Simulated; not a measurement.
# Tm6Ge6Cl4, PBE: a self-consistent calculation at fixed positions

Program: an electronic-structure code (development build), plane waves with its own PAW datasets. The cell is a known structure type with other elements put in, at an estimated volume. It was generated, and needn't be a real material.

## Input

Lengths are in Å, energies in eV and positions fractional. Keys for the starting density, mixing and convergence are left out.

```yaml
crystal:
  lattice:
    - [0.0, 4.155146, 0.0]
    - [8.942646, -2.077573, 0.0]
    - [1.456573, 0.0, -10.364047]
  atoms:
    - { symbol: Tm, position: [0.67767, 0.35534, 0.85319], spin: 2.0 }
    - { symbol: Tm, position: [0.32233, 0.64466, 0.14681], spin: -2.0 }
    - { symbol: Ge, position: [0.09302, 0.18604, 0.71962] }
    - { symbol: Ge, position: [0.90698, 0.81396, 0.28038] }
    - { symbol: Tm, position: [0.46924, 0.93848, 0.83066], spin: 2.0 }
    - { symbol: Tm, position: [0.53076, 0.06152, 0.16934], spin: -2.0 }
    - { symbol: Tm, position: [0.38766, 0.77532, 0.48887], spin: 2.0 }
    - { symbol: Tm, position: [0.61234, 0.22468, 0.51113], spin: -2.0 }
    - { symbol: Ge, position: [0.97675, 0.9535, 0.6162] }
    - { symbol: Ge, position: [0.02325, 0.0465, 0.3838] }
    - { symbol: Cl, position: [0.29964, 0.59928, 0.86967] }
    - { symbol: Cl, position: [0.70036, 0.40072, 0.13033] }
    - { symbol: Ge, position: [0.0678, 0.1356, 0.95592] }
    - { symbol: Ge, position: [0.9322, 0.8644, 0.04408] }
    - { symbol: Cl, position: [0.77526, 0.55052, 0.60869] }
    - { symbol: Cl, position: [0.22474, 0.44948, 0.39131] }
kpoints:
  mp_grid: { grid: [5, 2, 2], shift: [0.5, 0.5, 0.0] }
magnetization:
  spin_polarized: true
scf:
  occupations: { method: fermi_dirac }
hamiltonian:
  pseudopotentials: { kind: paw }
  xc: pbe
basis:
  ecutwfc: 420
```

## Result

- Free energy: -107576.8405 eV per cell, -6723.5525 eV per atom (its zero depends on the PAW datasets)
- Energy extrapolated to zero smearing: -107576.1861 eV per cell
- Valence electrons: 250
- k-points at the start of the run: 10
- Spin: collinear

Electrons near each atom are the smooth valence density's integral over a sphere (radii in Å: Tm 1.40, Ge 1.40, Cl 1.28). The spheres may overlap, only waves up to 11 Å⁻¹ are summed, and the values aren't ionic charges. The spin moments are the program's own, from other spheres that don't overlap.

| Atom | Electrons | Spin moment, μB |
|---|---|---|
| Tm 1 | 20.74 | 1.33 |
| Tm 2 | 20.74 | -1.33 |
| Ge 3 | 13.14 | 0.00 |
| Ge 4 | 13.14 | 0.00 |
| Tm 5 | 20.80 | 1.36 |
| Tm 6 | 20.80 | 1.36 |
| Tm 7 | 20.71 | 1.34 |
| Tm 8 | 20.71 | -1.34 |
| Ge 9 | 13.09 | 0.00 |
| Ge 10 | 13.09 | 0.00 |
| Cl 11 | 6.22 | 0.00 |
| Cl 12 | 6.22 | 0.00 |
| Ge 13 | 13.17 | 0.00 |
| Ge 14 | 13.17 | 0.00 |
| Cl 15 | 6.22 | 0.00 |
| Cl 16 | 6.22 | 0.00 |

Long-wave Fourier components of the smooth valence density, as its integral over the cell times exp(-iG·r), in electrons:

| h k l | d, Å | Re | Im |
|---|---|---|---|
| 0 0 1 | 10.364 | 3.52 | 0.00 |
| 0 1 0 | 8.856 | 51.0 | 0.00 |
| 0 1 1 | 7.249 | 26.6 | 0.00 |
| 0 1 -1 | 6.313 | -35.9 | 0.00 |
| 0 0 2 | 5.182 | 9.76 | 0.00 |
| 0 1 2 | 4.771 | 16.0 | 0.00 |
| 0 2 0 | 4.428 | -6.20 | 0.00 |
| 0 2 1 | 4.293 | -1.54 | 0.00 |
| 0 1 -2 | 4.224 | -16.7 | 0.00 |
| 1 0 0 | 4.045 | -19.4 | 0.00 |
| 1 -1 0 | 4.045 | -19.4 | 0.00 |
| 0 2 -1 | 3.881 | 48.2 | 0.00 |
| 1 0 1 | 3.810 | -11.1 | 0.00 |
| 1 -1 -1 | 3.810 | -11.1 | 0.00 |

This state isn't known to be the ground state. An open f shell has many self-consistent states, and a run often ends in a higher one.
